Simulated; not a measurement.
# K4Ge2As4, HSE06: a self-consistent calculation at fixed positions

Program: an electronic-structure code (development build), plane waves with its own PAW datasets. The cell is strained, with displaced atoms. It was generated, and needn't be a real material.

## Input

Lengths are in Å, energies in eV and positions fractional. Keys for the starting density, mixing and convergence are left out.

```yaml
crystal:
  lattice:
    - [-0.04359, -0.011065, 6.46148]
    - [6.556182, -3.417678, 3.192436]
    - [6.619859, 3.455668, -3.280921]
  atoms:
    - { symbol: K, position: [0.391468, 0.983912, 0.737037] }
    - { symbol: K, position: [0.675947, 0.951148, 0.331109] }
    - { symbol: K, position: [0.176387, 0.721495, 0.005926] }
    - { symbol: K, position: [0.792145, 0.325527, 0.966485] }
    - { symbol: Ge, position: [0.223033, 0.496544, 0.490853] }
    - { symbol: Ge, position: [0.720094, 0.515892, 0.487051] }
    - { symbol: As, position: [0.326467, 0.787454, 0.450522] }
    - { symbol: As, position: [0.606089, 0.273362, 0.522303] }
    - { symbol: As, position: [0.163041, 0.40972, 0.801229] }
    - { symbol: As, position: [0.855006, 0.548571, 0.259508] }
kpoints:
  mp_grid: { grid: [2, 2, 2], shift: [0, 0, 0] }
magnetization:
  spin_polarized: false
scf:
  occupations: { method: fermi_dirac, width: 0.0926 }
hamiltonian:
  pseudopotentials: { kind: paw }
  xc: hse06
basis:
  ecutwfc: 420
```

## Result

The hybrid ran on the mesh above. Its free energy and density were then corrected to a 4×3×3 mesh, by adding the change that a PBE run showed between the two meshes.

- Free energy: -34178.4141 eV per cell, -3417.8414 eV per atom (its zero depends on the PAW datasets)
- Valence electrons: 124
- k-points at the start of the run: 8
- Spin: not polarised

Electrons near each atom are the smooth valence density's integral over a sphere (radii in Å: K 1.40, Ge 1.40, As 1.40). The spheres may overlap, only waves up to 11 Å⁻¹ are summed, and the values aren't ionic charges.

| Atom | Electrons |
|---|---|
| K 1 | 7.84 |
| K 2 | 7.86 |
| K 3 | 7.84 |
| K 4 | 7.83 |
| Ge 5 | 13.39 |
| Ge 6 | 13.25 |
| As 7 | 14.08 |
| As 8 | 14.30 |
| As 9 | 14.05 |
| As 10 | 14.48 |

Long-wave Fourier components of the smooth valence density, as its integral over the cell times exp(-iG·r), in electrons:

| h k l | d, Å | Re | Im |
|---|---|---|---|
| 0 1 1 | 6.588 | 32.5 | -0.20 |
| 0 0 1 | 6.101 | -37.3 | -2.45 |
| 0 1 0 | 6.072 | -38.3 | 1.22 |
| 1 0 -1 | 5.832 | -0.03 | 0.08 |
| 1 1 0 | 5.770 | -3.51 | -1.95 |
| 1 1 -1 | 4.712 | -0.54 | 1.06 |
| 1 0 0 | 4.696 | -5.20 | -2.03 |
| 1 0 -2 | 3.858 | -19.5 | -4.56 |
| 1 -1 -1 | 3.834 | 15.8 | 4.25 |
| 1 1 1 | 3.813 | -13.0 | -2.32 |
| 1 2 0 | 3.808 | 21.9 | 2.34 |
| 0 1 2 | 3.709 | -19.4 | -5.24 |
| 0 2 1 | 3.689 | -25.7 | -5.66 |
| 1 -1 -2 | 3.655 | -0.35 | -1.15 |

This state isn't known to be the ground state.
